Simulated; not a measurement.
# Ho3Ni3Tl3, r2SCAN: a self-consistent calculation at fixed positions

Program: an electronic-structure code (development build), plane waves with its own PAW datasets. The cell is a known structure type with other elements put in, then strained and with its atoms displaced. It was generated, and needn't be a real material.

## Input

Lengths are in Å, energies in eV and positions fractional. Keys for the starting density, mixing and convergence are left out.

```yaml
crystal:
  lattice:
    - [7.33034, -0.033184, -0.031352]
    - [-3.693909, 6.422676, 0.051121]
    - [-0.015102, 0.019715, 3.651435]
  atoms:
    - { symbol: Ho, position: [0.579754, 0.969137, 0.450799] }
    - { symbol: Ho, position: [0.381743, 0.410456, 0.464439] }
    - { symbol: Ho, position: [0.041338, 0.600541, 0.50256] }
    - { symbol: Ni, position: [0.354945, 0.684802, 0.898707] }
    - { symbol: Ni, position: [0.627118, 0.328959, 0.035405] }
    - { symbol: Tl, position: [0.245624, 0.005452, 0.999334] }
    - { symbol: Tl, position: [0.741774, 0.74816, 0.983182] }
    - { symbol: Tl, position: [0.012365, 0.243531, 0.022806] }
    - { symbol: Ni, position: [0.982322, 0.993589, 0.502435] }
kpoints:
  mp_grid: { grid: [3, 3, 5], shift: [0.5, 0.5, 0.0] }
magnetization:
  spin_polarized: false
scf:
  occupations: { method: gaussian, width: 0.0747 }
  lower_state_search: standard
hamiltonian:
  pseudopotentials: { kind: paw }
  xc: r2scan
basis:
  ecutwfc: 500
```

## Result

- Free energy: -85895.8404 eV per cell, -9543.9823 eV per atom (its zero depends on the PAW datasets)
- Energy extrapolated to zero smearing: -85895.7351 eV per cell
- Valence electrons: 156
- k-points at the start of the run: 23
- Spin: not polarised

Electrons near each atom are the smooth valence density's integral over a sphere (radii in Å: Ho 1.40, Ni 1.38, Tl 1.40). The spheres may overlap, only waves up to 11 Å⁻¹ are summed, and the values aren't ionic charges.

| Atom | Electrons |
|---|---|
| Ho 1 | 19.07 |
| Ho 2 | 19.08 |
| Ho 3 | 19.02 |
| Ni 4 | 17.91 |
| Ni 5 | 17.52 |
| Tl 6 | 11.63 |
| Tl 7 | 11.62 |
| Tl 8 | 11.66 |
| Ni 9 | 18.00 |

Long-wave Fourier components of the smooth valence density, as its integral over the cell times exp(-iG·r), in electrons:

| h k l | d, Å | Re | Im |
|---|---|---|---|
| 0 1 0 | 6.406 | 1.00 | 5.61 |
| 1 -1 0 | 6.387 | 3.45 | 8.80 |
| 1 0 0 | 6.338 | -6.62 | -8.71 |
| 1 -2 0 | 3.704 | 21.5 | 19.8 |
| 1 1 0 | 3.676 | 14.5 | 16.6 |
| 2 -1 0 | 3.665 | 16.3 | -5.20 |
| 0 0 1 | 3.651 | -8.22 | -2.30 |
| 0 2 0 | 3.203 | 12.7 | 6.03 |
| 2 -2 0 | 3.193 | 13.7 | 0.15 |
| 1 -1 -1 | 3.187 | 0.84 | -7.77 |
| 0 1 1 | 3.187 | -21.0 | -9.48 |
| 2 0 0 | 3.169 | 23.3 | -4.43 |
| 1 0 -1 | 3.166 | -23.2 | 2.73 |
| 1 0 1 | 3.161 | -7.17 | 7.60 |

This state isn't known to be the ground state.
